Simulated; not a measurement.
# BeK4As2, PBE: a self-consistent calculation at fixed positions

Program: an electronic-structure code (development build), plane waves with its own PAW datasets. The cell is strained, with displaced atoms. It was generated, and needn't be a real material.

## Input

Lengths are in Å, energies in eV and positions fractional. Keys for the starting density, mixing and convergence are left out.

```yaml
crystal:
  lattice:
    - [2.930465, 5.024708, 0.051253]
    - [-2.920371, 5.018881, 0.035534]
    - [0.020433, -3.272003, 8.631484]
  atoms:
    - { symbol: Be, position: [0.027351, 0.013103, 0.01022] }
    - { symbol: K, position: [0.393305, 0.328194, 0.094698] }
    - { symbol: K, position: [0.613236, 0.636611, 0.884451] }
    - { symbol: As, position: [0.146866, 0.032371, 0.240504] }
    - { symbol: As, position: [0.893692, 0.943253, 0.768224] }
    - { symbol: K, position: [0.236234, 0.19134, 0.636444] }
    - { symbol: K, position: [0.809956, 0.794314, 0.355156] }
kpoints:
  mp_grid: { grid: [4, 4, 2], shift: [0.5, 0.0, 0.5] }
magnetization:
  spin_polarized: false
scf:
  occupations: { method: fermi_dirac }
  lower_state_search: "off"
hamiltonian:
  pseudopotentials: { kind: paw }
  xc: pbe
basis:
  ecutwfc: 420
```

## Result

- Free energy: -15958.8799 eV per cell, -2279.8400 eV per atom (its zero depends on the PAW datasets)
- Energy extrapolated to zero smearing: -15958.8795 eV per cell
- Valence electrons: 68
- k-points at the start of the run: 16
- Spin: not polarised

Electrons near each atom are the smooth valence density's integral over a sphere (radii in Å: Be 1.31, K 1.40, As 1.40). The spheres may overlap, only waves up to 11 Å⁻¹ are summed, and the values aren't ionic charges.

| Atom | Electrons |
|---|---|
| Be 1 | 2.09 |
| K 2 | 7.83 |
| K 3 | 7.83 |
| As 4 | 14.09 |
| As 5 | 14.03 |
| K 6 | 7.82 |
| K 7 | 7.82 |

Long-wave Fourier components of the smooth valence density, as its integral over the cell times exp(-iG·r), in electrons:

| h k l | d, Å | Re | Im |
|---|---|---|---|
| 0 0 1 | 8.659 | 6.76 | 0.40 |
| 1 0 0 | 4.979 | 11.9 | -2.79 |
| 0 1 0 | 4.962 | 22.8 | 1.12 |
| 1 1 -1 | 4.914 | 17.5 | -1.26 |
| 1 1 0 | 4.711 | 0.68 | 0.12 |
| 0 1 -1 | 4.701 | -1.53 | 0.75 |
| 1 0 -1 | 4.693 | 5.94 | 0.22 |
| 0 0 2 | 4.330 | -22.8 | 1.50 |
| 1 0 1 | 4.018 | -19.4 | 0.73 |
| 0 1 1 | 3.995 | -8.67 | -1.94 |
| 1 1 -2 | 3.939 | -10.4 | -0.88 |
| 1 1 1 | 3.642 | -0.78 | 1.40 |
| 0 1 -2 | 3.614 | -1.51 | -2.83 |
| 1 0 -2 | 3.601 | 3.38 | -1.93 |

This state isn't known to be the ground state.
